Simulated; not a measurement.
# Li2Hg2, PBE: a self-consistent calculation at fixed positions

Program: an electronic-structure code (development build), plane waves with its own PAW datasets. The cell is disordered. It was generated, and needn't be a real material.

## Input

Lengths are in Å, energies in eV and positions fractional. Keys for the starting density, mixing and convergence are left out.

```yaml
crystal:
  lattice:
    - [4.254673, -0.21516, 0.047332]
    - [0.091039, 4.542824, 0.418812]
    - [-0.225347, -0.278405, 3.917954]
  atoms:
    - { symbol: Li, position: [0.209159, 0.99519, 0.179125] }
    - { symbol: Li, position: [0.719798, 0.3555, 0.16212] }
    - { symbol: Hg, position: [0.266748, 0.451759, 0.666648] }
    - { symbol: Hg, position: [0.777498, 0.83033, 0.639663] }
kpoints:
  mp_grid: { grid: [4, 4, 5], shift: [0.5, 0.0, 0.5] }
magnetization:
  spin_polarized: false
scf:
  occupations: { method: fermi_dirac }
  lower_state_search: "off"
hamiltonian:
  pseudopotentials: { kind: paw }
  xc: pbe
basis:
  ecutwfc: 420
```

## Result

- Free energy: -28037.1859 eV per cell, -7009.2965 eV per atom (its zero depends on the PAW datasets)
- Energy extrapolated to zero smearing: -28037.1601 eV per cell
- Valence electrons: 46
- k-points at the start of the run: 40
- Spin: not polarised

Electrons near each atom are the smooth valence density's integral over a sphere (radii in Å: Li 1.40, Hg 1.40). The spheres may overlap, only waves up to 11 Å⁻¹ are summed, and the values aren't ionic charges.

| Atom | Electrons |
|---|---|
| Li 1 | 2.67 |
| Li 2 | 2.67 |
| Hg 3 | 18.65 |
| Hg 4 | 18.65 |

Long-wave Fourier components of the smooth valence density, as its integral over the cell times exp(-iG·r), in electrons:

| h k l | d, Å | Re | Im |
|---|---|---|---|
| 0 1 0 | 4.560 | -6.69 | 7.53 |
| 1 0 0 | 4.255 | 1.19 | -0.12 |
| 0 0 1 | 3.930 | -15.1 | 20.8 |
| 1 -1 0 | 3.156 | 16.7 | 12.9 |
| 1 1 0 | 3.068 | -10.2 | 17.8 |
| 0 1 1 | 3.005 | -4.05 | -12.2 |
| 0 1 -1 | 2.950 | 8.47 | 0.51 |
| 1 0 -1 | 2.949 | -1.90 | -1.83 |
| 1 0 1 | 2.828 | 0.49 | -1.04 |
| 1 -1 -1 | 2.515 | 4.63 | -20.2 |
| 1 1 -1 | 2.439 | 22.5 | -0.65 |
| 1 -1 1 | 2.410 | -21.3 | 3.29 |
| 1 1 1 | 2.398 | -8.37 | -19.2 |
| 0 2 0 | 2.280 | 3.90 | 14.9 |

This state isn't known to be the ground state.
